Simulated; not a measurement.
# O6Cr2, r2SCAN with spin-orbit coupling: a self-consistent calculation at fixed positions

Program: an electronic-structure code (development build), plane waves with its own PAW datasets. The cell is strained, with displaced atoms. It was generated, and needn't be a real material.

## Input

Lengths are in Å, energies in eV and positions fractional. Keys for the starting density, mixing and convergence are left out.

```yaml
crystal:
  lattice:
    - [2.39284812, 4.26251459, 0.03428961]
    - [2.37277464, -4.25128029, -0.03348198]
    - [-0.00096852, -0.04548466, -5.68472392]
  atoms:
    - { symbol: O, position: [0.1427298, 0.45272787, 0.74011323] }
    - { symbol: O, position: [0.44714883, 0.14128755, 0.23726476] }
    - { symbol: Cr, position: [0.90121377, 0.07219096, 0.753] }
    - { symbol: Cr, position: [0.10094463, 0.88863301, 0.2522392] }
    - { symbol: O, position: [0.87892736, 0.8903384, 0.00654087] }
    - { symbol: O, position: [0.87785833, 0.88136432, 0.48850563] }
    - { symbol: O, position: [0.64081112, 0.1971499, 0.7576627] }
    - { symbol: O, position: [0.21796503, 0.66971029, 0.23538606] }
kpoints:
  mp_grid: { grid: [4, 4, 3], shift: [0.0, 0.0, 0.0] }
magnetization:
  noncollinear: true
  spin_orbit: true
scf:
  occupations: { method: fermi_dirac, width: 0.043 }
hamiltonian:
  pseudopotentials: { kind: paw_fr }
  xc: r2scan
basis:
  ecutwfc: 500
```

## Result

- Free energy: -10168.1810 eV per cell, -1271.0226 eV per atom (its zero depends on the PAW datasets)
- Energy extrapolated to zero smearing: -10168.1810 eV per cell
- Valence electrons: 64
- k-points at the start of the run: 26
- Spin: spinor wavefunctions, with every site's spin moment under 0.01 μB

Electrons near each atom are the smooth valence density's integral over a sphere (radii in Å: O 0.95, Cr 1.40). The spheres may overlap, only waves up to 11 Å⁻¹ are summed, and the values aren't ionic charges.

| Atom | Electrons |
|---|---|
| O 1 | 5.65 |
| O 2 | 5.86 |
| Cr 3 | 16.42 |
| Cr 4 | 17.75 |
| O 5 | 5.84 |
| O 6 | 5.79 |
| O 7 | 5.57 |
| O 8 | 5.94 |

Long-wave Fourier components of the smooth valence density, as the integral over the cell of the density times exp(-iG·r), in electrons:

| h k l | d, Å | Re | Im |
|---|---|---|---|
| 0 0 1 | 5.684 | 0.93 | -0.55 |
| 1 -1 0 | 4.256 | 4.62 | -0.79 |
| 1 0 0 | 4.167 | 21.0 | 0.31 |
| 0 1 0 | 4.150 | 23.2 | 3.09 |
| 1 -1 -1 | 3.433 | 23.4 | -1.77 |
| 1 -1 1 | 3.381 | -24.5 | 1.68 |
| 1 0 -1 | 3.373 | 16.7 | -3.11 |
| 0 1 1 | 3.364 | 17.9 | -3.20 |
| 1 0 1 | 3.348 | -17.7 | 3.13 |
| 0 1 -1 | 3.340 | -16.5 | 2.39 |
| 0 0 2 | 2.842 | -25.9 | -0.71 |
| 2 -1 0 | 2.443 | 6.59 | 14.8 |
| 1 -2 0 | 2.433 | 7.53 | -11.8 |
| 1 1 0 | 2.383 | 14.6 | 18.6 |

This state isn't known to be the ground state.
